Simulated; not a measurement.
# Os2Cr4O8, PBE +U: a self-consistent calculation at fixed positions

Program: an electronic-structure code (development build), plane waves with its own PAW datasets. The cell is a known structure type with other elements put in, at an estimated volume. It was generated, and needn't be a real material.

## Input

Lengths are in Å, energies in eV and positions fractional. Keys for the starting density, mixing and convergence are left out.

```yaml
crystal:
  lattice:
    - [0.0, 4.13902835, 4.13902835]
    - [4.13902835, 0.0, 4.13902835]
    - [4.13902835, 4.13902835, 0.0]
  atoms:
    - { symbol: Os, position: [0.125, 0.125, 0.125], spin: -2.0 }
    - { symbol: Os, position: [0.875, 0.875, 0.875], spin: -2.0 }
    - { symbol: Cr, position: [0.5, 0.5, 0.5], spin: 3.0 }
    - { symbol: Cr, position: [0.0, 0.5, 0.5], spin: 3.0 }
    - { symbol: Cr, position: [0.5, 0.5, 0.0], spin: 3.0 }
    - { symbol: Cr, position: [0.5, 0.0, 0.5], spin: 3.0 }
    - { symbol: O, position: [0.2665, 0.2665, 0.2665] }
    - { symbol: O, position: [0.2995, 0.7335, 0.7335] }
    - { symbol: O, position: [0.2665, 0.2665, 0.7005] }
    - { symbol: O, position: [0.7335, 0.2995, 0.7335] }
    - { symbol: O, position: [0.7005, 0.2665, 0.2665] }
    - { symbol: O, position: [0.7335, 0.7335, 0.7335] }
    - { symbol: O, position: [0.2665, 0.7005, 0.2665] }
    - { symbol: O, position: [0.7335, 0.7335, 0.2995] }
kpoints:
  mp_grid: { grid: [4, 4, 4], shift: [0.0, 0.0, 0.0] }
magnetization:
  spin_polarized: true
scf:
  occupations: { method: gaussian, width: 0.0157 }
hamiltonian:
  pseudopotentials: { kind: paw }
  xc: pbe
  hubbard:
    projectors: all-electron-ortho-atomic
    sites: [{ species: Cr, l: d, u_eff: 5.57 }]
basis:
  ecutwfc: 420
```

## Result

- Free energy: -40800.4059 eV per cell, -2914.3147 eV per atom (its zero depends on the PAW datasets)
- Energy extrapolated to zero smearing: -40800.4055 eV per cell
- Valence electrons: 136
- k-points at the start of the run: 8
- Spin: collinear
- Total spin moment of the cell: about 8.8 μB

Electrons near each atom are the smooth valence density's integral over a sphere (radii in Å: Os 1.40, Cr 1.40, O 0.95). The spheres may overlap, only waves up to 11 Å⁻¹ are summed, and the values aren't ionic charges. The spin moments are the program's own, from other spheres that don't overlap.

| Atom | Electrons | Spin moment, μB |
|---|---|---|
| Os 1 | 14.94 | -0.61 |
| Os 2 | 14.94 | -0.61 |
| Cr 3 | 14.52 | 2.46 |
| Cr 4 | 14.52 | 2.46 |
| Cr 5 | 14.52 | 2.46 |
| Cr 6 | 14.52 | 2.46 |
| O 7 | 5.86 | -0.11 |
| O 8 | 5.86 | -0.11 |
| O 9 | 5.86 | -0.11 |
| O 10 | 5.86 | -0.11 |
| O 11 | 5.86 | -0.11 |
| O 12 | 5.86 | -0.11 |
| O 13 | 5.86 | -0.11 |
| O 14 | 5.86 | -0.11 |

Long-wave Fourier components of the smooth valence density, as its integral over the cell times exp(-iG·r), in electrons:

| h k l | d, Å | Re | Im |
|---|---|---|---|
| 0 0 1 | 4.779 | -12.1 | 0.00 |
| 0 1 0 | 4.779 | -12.1 | 0.00 |
| 1 0 0 | 4.779 | -12.1 | 0.00 |
| 1 1 1 | 4.779 | 12.1 | 0.00 |
| 0 1 -1 | 2.927 | 19.1 | 0.00 |
| 1 0 -1 | 2.927 | 19.1 | 0.00 |
| 1 1 2 | 2.927 | -19.1 | 0.00 |
| 1 2 1 | 2.927 | -19.1 | 0.00 |
| 1 -1 0 | 2.927 | 19.1 | 0.00 |
| 2 1 1 | 2.927 | -19.1 | 0.00 |
| 0 1 2 | 2.496 | -25.0 | 0.00 |
| 0 2 1 | 2.496 | -25.0 | 0.00 |
| 1 0 2 | 2.496 | -25.0 | 0.00 |
| 1 1 -1 | 2.496 | 25.0 | 0.00 |

This state isn't known to be the ground state.
